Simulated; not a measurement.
# CaF3Zr, PBE: a self-consistent calculation at fixed positions

Program: an electronic-structure code (development build), plane waves with its own PAW datasets. The cell is a crystal's, with a point defect. It was generated, and needn't be a real material.

## Input

Lengths are in Å, energies in eV and positions fractional. Keys for the starting density, mixing and convergence are left out.

```yaml
crystal:
  lattice:
    - [4.249464, -0.047191, -0.001501]
    - [-0.047191, 4.129075, -0.115108]
    - [-0.001501, -0.115108, 4.129537]
  atoms:
    - { symbol: Ca, position: [0.023241, 0.964496, 0.997219] }
    - { symbol: F, position: [0.507173, 0.516888, 0.468215] }
    - { symbol: F, position: [0.498334, 0.524081, 0.011181] }
    - { symbol: F, position: [0.002373, 0.526941, 0.465919] }
    - { symbol: Zr, position: [0.485244, 0.97263, 0.460421] }
kpoints:
  mp_grid: { grid: [4, 5, 5], shift: [0.0, 0.5, 0.5] }
magnetization:
  spin_polarized: false
scf:
  occupations: { method: fermi_dirac, width: 0.0521 }
  lower_state_search: "off"
hamiltonian:
  pseudopotentials: { kind: paw }
  xc: pbe
basis:
  ecutwfc: 420
```

## Result

- Free energy: -8424.1042 eV per cell, -1684.8208 eV per atom (its zero depends on the PAW datasets)
- Energy extrapolated to zero smearing: -8424.0904 eV per cell
- Valence electrons: 43
- k-points at the start of the run: 51
- Spin: not polarised

Electrons near each atom are the smooth valence density's integral over a sphere (radii in Å: Ca 1.40, F 0.96, Zr 1.40). The spheres may overlap, only waves up to 11 Å⁻¹ are summed, and the values aren't ionic charges.

| Atom | Electrons |
|---|---|
| Ca 1 | 8.61 |
| F 2 | 6.85 |
| F 3 | 6.68 |
| F 4 | 6.66 |
| Zr 5 | 10.27 |

Long-wave Fourier components of the smooth valence density, as its integral over the cell times exp(-iG·r), in electrons:

| h k l | d, Å | Re | Im |
|---|---|---|---|
| 1 0 0 | 4.249 | -7.18 | -1.64 |
| 0 0 1 | 4.125 | -6.55 | -4.76 |
| 0 1 0 | 4.123 | -3.71 | 5.64 |
| 0 1 -1 | 3.001 | 4.48 | -1.64 |
| 1 -1 0 | 2.993 | 4.81 | -1.16 |
| 1 0 -1 | 2.962 | 5.58 | -2.27 |
| 1 0 1 | 2.957 | 5.36 | 1.29 |
| 1 1 0 | 2.926 | 5.34 | -1.69 |
| 0 1 1 | 2.838 | 5.58 | 0.87 |
| 1 -1 1 | 2.469 | 13.6 | 0.12 |
| 1 1 -1 | 2.434 | 13.8 | -0.21 |
| 1 -1 -1 | 2.378 | 12.9 | -1.70 |
| 1 1 1 | 2.342 | 12.7 | 1.52 |
| 2 0 0 | 2.124 | 19.9 | -0.90 |

This state isn't known to be the ground state.
